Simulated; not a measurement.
# S8Mg2Sc4, r2SCAN: a self-consistent calculation at fixed positions

Program: an electronic-structure code (development build), plane waves with its own PAW datasets. The cell is strained, with displaced atoms. It was generated, and needn't be a real material.

## Input

Lengths are in Å, energies in eV and positions fractional. Keys for the starting density, mixing and convergence are left out.

```yaml
crystal:
  lattice:
    - [0.01951, 5.556961, 5.408291]
    - [5.633288, 0.099827, 5.327975]
    - [5.688548, 5.531904, 0.044567]
  atoms:
    - { symbol: S, position: [0.387723, 0.377827, 0.385485] }
    - { symbol: S, position: [0.395888, 0.86622, 0.872163] }
    - { symbol: S, position: [0.375046, 0.381295, 0.856054] }
    - { symbol: S, position: [0.869805, 0.397098, 0.870375] }
    - { symbol: S, position: [0.855984, 0.377976, 0.382922] }
    - { symbol: S, position: [0.86916, 0.871644, 0.873192] }
    - { symbol: S, position: [0.389548, 0.854197, 0.380379] }
    - { symbol: S, position: [0.87518, 0.864613, 0.391478] }
    - { symbol: Mg, position: [0.984643, 0.017364, 0.996592] }
    - { symbol: Mg, position: [0.262564, 0.242861, 0.247518] }
    - { symbol: Sc, position: [0.625736, 0.624745, 0.620523] }
    - { symbol: Sc, position: [0.131985, 0.625495, 0.625922] }
    - { symbol: Sc, position: [0.623409, 0.629234, 0.118185] }
    - { symbol: Sc, position: [0.615842, 0.113419, 0.636341] }
kpoints:
  mp_grid: { grid: [3, 3, 3], shift: [0.5, 0.5, 0.5] }
magnetization:
  spin_polarized: false
scf:
  occupations: { method: fermi_dirac }
  lower_state_search: "off"
hamiltonian:
  pseudopotentials: { kind: paw }
  xc: r2scan
basis:
  ecutwfc: 500
```

## Result

- Free energy: -19689.6312 eV per cell, -1406.4022 eV per atom (its zero depends on the PAW datasets)
- Energy extrapolated to zero smearing: -19689.6311 eV per cell
- Valence electrons: 112
- k-points at the start of the run: 14
- Spin: not polarised

Electrons near each atom are the smooth valence density's integral over a sphere (radii in Å: S 1.32, Mg 1.40, Sc 1.40). The spheres may overlap, only waves up to 11 Å⁻¹ are summed, and the values aren't ionic charges.

| Atom | Electrons |
|---|---|
| S 1 | 5.39 |
| S 2 | 5.41 |
| S 3 | 5.40 |
| S 4 | 5.42 |
| S 5 | 5.35 |
| S 6 | 5.39 |
| S 7 | 5.42 |
| S 8 | 5.38 |
| Mg 9 | 8.95 |
| Mg 10 | 8.89 |
| Sc 11 | 9.31 |
| Sc 12 | 9.33 |
| Sc 13 | 9.34 |
| Sc 14 | 9.35 |

Long-wave Fourier components of the smooth valence density, as the integral over the cell of the density times exp(-iG·r), in electrons:

| h k l | d, Å | Re | Im |
|---|---|---|---|
| 1 1 1 | 6.406 | -6.06 | -6.13 |
| 1 0 0 | 6.378 | -7.38 | 6.28 |
| 0 0 1 | 6.333 | -5.06 | 6.53 |
| 0 1 0 | 6.251 | -4.99 | 5.63 |
| 0 1 1 | 5.651 | 0.39 | -1.21 |
| 1 0 1 | 5.493 | 0.66 | 1.49 |
| 1 1 0 | 5.345 | -1.03 | 0.12 |
| 1 1 2 | 3.966 | 15.7 | -1.35 |
| 1 -1 0 | 3.912 | 15.4 | 1.39 |
| 1 0 -1 | 3.896 | 15.5 | 0.95 |
| 2 1 1 | 3.876 | 15.6 | 2.04 |
| 1 2 1 | 3.870 | 15.6 | -1.18 |
| 0 1 -1 | 3.787 | 15.5 | -1.06 |
| 1 2 2 | 3.394 | 17.9 | -16.1 |

This state isn't known to be the ground state.
